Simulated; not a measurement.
# Tl2S4Cr2, r2SCAN: a self-consistent calculation at fixed positions

Program: an electronic-structure code (development build), plane waves with its own PAW datasets. The cell is a slab in vacuum. It was generated, and needn't be a real material.

## Input

Lengths are in Å, energies in eV and positions fractional. Keys for the starting density, mixing and convergence are left out.

```yaml
crystal:
  lattice:
    - [3.608369, 0.0, 0.0]
    - [-1.77371, -7.525231, 0.0]
    - [0.0, 0.0, 16.537717]
  atoms:
    - { symbol: Tl, position: [0.444027, 0.55735, 0.162523] }
    - { symbol: Tl, position: [0.951081, 0.61498, 0.347298] }
    - { symbol: S, position: [0.563099, 0.850576, 0.020373] }
    - { symbol: S, position: [0.092785, 0.895127, 0.210059] }
    - { symbol: Cr, position: [0.650817, 0.05292, 0.144579] }
    - { symbol: Cr, position: [0.19241, 0.10239, 0.320712] }
    - { symbol: S, position: [0.251959, 0.177777, 0.058436] }
    - { symbol: S, position: [0.785036, 0.254377, 0.249109] }
kpoints:
  mp_grid: { grid: [5, 3, 1], shift: [0.5, 0.0, 0.0] }
magnetization:
  spin_polarized: false
scf:
  occupations: { method: fermi_dirac, width: 0.0497 }
  lower_state_search: "off"
hamiltonian:
  pseudopotentials: { kind: paw }
  xc: r2scan
basis:
  ecutwfc: 500
```

## Result

- Free energy: -33302.0297 eV per cell, -4162.7537 eV per atom (its zero depends on the PAW datasets)
- Energy extrapolated to zero smearing: -33301.9758 eV per cell
- Valence electrons: 78
- k-points at the start of the run: 8
- Spin: not polarised

Electrons near each atom are the smooth valence density's integral over a sphere (radii in Å: Tl 1.40, S 1.32, Cr 1.40). The spheres may overlap, only waves up to 11 Å⁻¹ are summed, and the values aren't ionic charges.

| Atom | Electrons |
|---|---|
| Tl 1 | 11.15 |
| Tl 2 | 11.16 |
| S 3 | 4.93 |
| S 4 | 5.37 |
| Cr 5 | 13.33 |
| Cr 6 | 12.99 |
| S 7 | 5.08 |
| S 8 | 5.38 |

Long-wave Fourier components of the smooth valence density, as its integral over the cell times exp(-iG·r), in electrons:

| h k l | d, Å | Re | Im |
|---|---|---|---|
| 0 0 1 | 16.538 | 14.8 | -58.7 |
| 0 0 2 | 8.269 | -21.7 | -9.53 |
| 0 1 0 | 7.525 | 12.7 | -2.81 |
| 0 1 1 | 6.849 | 4.61 | -8.71 |
| 0 1 -1 | 6.849 | 12.5 | 6.88 |
| 0 1 2 | 5.566 | -2.72 | -1.88 |
| 0 1 -2 | 5.566 | 1.28 | 10.5 |
| 0 0 3 | 5.513 | 3.68 | -3.16 |
| 0 1 3 | 4.447 | 4.09 | -0.57 |
| 0 1 -3 | 4.447 | -0.61 | -0.91 |
| 0 0 4 | 4.134 | -14.3 | -6.59 |
| 0 2 0 | 3.763 | 12.7 | -26.4 |
| 0 2 1 | 3.669 | -19.1 | -7.91 |
| 0 2 -1 | 3.669 | 26.2 | 15.4 |

This state isn't known to be the ground state.
